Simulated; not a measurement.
# As6Sn2, a composed functional: a self-consistent calculation at fixed positions

Program: an electronic-structure code (development build), plane waves with its own PAW datasets. The cell is a known structure type with other elements put in, at an estimated volume, with no exact symmetry. It was generated, and needn't be a real material.

## Input

Lengths are in Å, energies in eV and positions fractional. Keys for the starting density, mixing and convergence are left out.

```yaml
crystal:
  lattice:
    - [3.86705318, 2.0877704, 3.62552979]
    - [-4.07807512, 2.22835589, 3.76224294]
    - [0.01623988, -4.22955558, 3.64126494]
  atoms:
    - { symbol: As, position: [0.772682, 0.255594, 0.76941] }
    - { symbol: As, position: [0.775153, 0.784983, 0.20724] }
    - { symbol: As, position: [0.223173, 0.807302, 0.78318] }
    - { symbol: As, position: [0.247019, 0.758601, 0.176891] }
    - { symbol: As, position: [0.717329, 0.211926, 0.180184] }
    - { symbol: As, position: [0.200837, 0.210708, 0.785935] }
    - { symbol: Sn, position: [0.282179, 0.230686, 0.26865] }
    - { symbol: Sn, position: [0.813989, 0.71163, 0.698345] }
kpoints:
  mp_grid: { grid: [3, 3, 4], shift: [0.0, 0.5, 0.0] }
magnetization:
  spin_polarized: false
scf:
  occupations: { method: fermi_dirac }
  lower_state_search: "off"
hamiltonian:
  pseudopotentials: { kind: paw }
  xc:
    exchange: { pbe: { weight: 1.0, kappa: 0.903, mu: 0.2713 } }
    correlation: pbesol
basis:
  ecutwfc: 420
```

## Result

- Free energy: -41490.8485 eV per cell, -5186.3561 eV per atom (its zero depends on the PAW datasets)
- Energy extrapolated to zero smearing: -41490.8128 eV per cell
- Valence electrons: 118
- k-points at the start of the run: 19
- Spin: not polarised

Electrons near each atom are the smooth valence density's integral over a sphere (radii in Å: As 1.40, Sn 1.40). The spheres may overlap, only waves up to 11 Å⁻¹ are summed, and the values aren't ionic charges.

| Atom | Electrons |
|---|---|
| As 1 | 14.20 |
| As 2 | 13.97 |
| As 3 | 14.37 |
| As 4 | 14.14 |
| As 5 | 14.30 |
| As 6 | 14.12 |
| Sn 7 | 12.30 |
| Sn 8 | 12.26 |

Long-wave Fourier components of the smooth valence density, as its integral over the cell times exp(-iG·r), in electrons:

| h k l | d, Å | Re | Im |
|---|---|---|---|
| 0 1 0 | 5.922 | 12.8 | -0.66 |
| 1 0 0 | 5.632 | 9.88 | -0.47 |
| 0 0 1 | 5.488 | 16.9 | 1.80 |
| 0 1 1 | 4.284 | 8.35 | -2.94 |
| 1 0 1 | 4.218 | 3.26 | 10.6 |
| 1 1 0 | 4.204 | 4.69 | 0.86 |
| 1 -1 0 | 3.969 | -4.37 | -12.7 |
| 0 1 -1 | 3.809 | 0.00 | 2.24 |
| 1 0 -1 | 3.695 | -3.36 | -14.7 |
| 1 1 1 | 3.674 | 29.4 | 4.25 |
| 1 -1 1 | 3.238 | -4.45 | -0.73 |
| 1 -1 -1 | 3.195 | -16.1 | 2.83 |
| 1 1 -1 | 3.079 | -4.80 | -3.02 |
| 0 2 0 | 2.961 | -69.0 | -2.37 |

This state isn't known to be the ground state.
